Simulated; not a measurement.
# TiS2LiBi, r2SCANh: a self-consistent calculation at fixed positions

Program: an electronic-structure code (development build), plane waves with its own PAW datasets. The cell is a crystal's, with a point defect. It was generated, and needn't be a real material.

## Input

Lengths are in Å, energies in eV and positions fractional. Keys for the starting density, mixing and convergence are left out.

```yaml
crystal:
  lattice:
    - [1.925393, 3.57659, -0.002223]
    - [-2.007826, 3.624183, 0.050143]
    - [-0.093679, 0.049493, 7.290764]
  atoms:
    - { symbol: Ti, position: [0.937854, 0.017969, 0.946663], spin: 1.0 }
    - { symbol: S, position: [0.332383, 0.296964, 0.18835], spin: 0.0 }
    - { symbol: S, position: [0.657986, 0.648498, 0.74033], spin: 0.0 }
    - { symbol: Li, position: [0.045234, 0.965165, 0.486672], spin: 0.0 }
    - { symbol: Bi, position: [0.301605, 0.372164, 0.762736], spin: 0.0 }
kpoints:
  mp_grid: { grid: [3, 3, 2], shift: [0, 0, 0] }
magnetization:
  spin_polarized: true
scf:
  occupations: { method: fermi_dirac }
hamiltonian:
  pseudopotentials: { kind: paw }
  xc: r2scanh
basis:
  ecutwfc: 500
```

## Result

The hybrid ran on the mesh above. Its free energy and density were then corrected to a 5×5×3 mesh, by adding the change that an r2SCAN run showed between the two meshes.

- Free energy: -16927.6169 eV per cell, -3385.5234 eV per atom (its zero depends on the PAW datasets)
- Valence electrons: 42
- k-points at the start of the run: 10
- Spin: collinear
- Total spin moment of the cell: about 1.4 μB

Electrons near each atom are the smooth valence density's integral over a sphere (radii in Å: Ti 1.40, S 1.32, Li 1.40, Bi 1.40). The spheres may overlap, only waves up to 11 Å⁻¹ are summed, and the values aren't ionic charges. The spin moments are the program's own, from other spheres that don't overlap.

| Atom | Electrons | Spin moment, μB |
|---|---|---|
| Ti 1 | 10.91 | 1.35 |
| S 2 | 5.18 | -0.01 |
| S 3 | 5.96 | 0.08 |
| Li 4 | 2.37 | 0.00 |
| Bi 5 | 13.59 | 0.03 |

Long-wave Fourier components of the smooth valence density, as its integral over the cell times exp(-iG·r), in electrons:

| h k l | d, Å | Re | Im |
|---|---|---|---|
| 0 0 1 | 7.288 | 10.4 | 16.7 |
| 0 0 2 | 3.644 | -6.97 | 4.09 |
| 1 1 0 | 3.599 | 2.00 | 9.87 |
| 0 1 0 | 3.485 | 0.65 | -7.64 |
| 1 0 0 | 3.417 | 2.96 | -6.14 |
| 1 1 1 | 3.244 | 0.62 | 3.06 |
| 1 1 -1 | 3.211 | 7.69 | 4.36 |
| 0 1 1 | 3.180 | 6.19 | -7.24 |
| 1 0 -1 | 3.114 | 1.98 | 2.24 |
| 0 1 -1 | 3.109 | 3.11 | 1.39 |
| 1 0 1 | 3.075 | 6.32 | 0.96 |
| 1 1 2 | 2.578 | 9.65 | 1.06 |
| 0 1 2 | 2.556 | 12.6 | 8.17 |
| 1 1 -2 | 2.544 | 12.1 | -8.18 |

This state isn't known to be the ground state. A hybrid can settle in a wrong state on a partly filled d or f shell, so these values are doubtful.
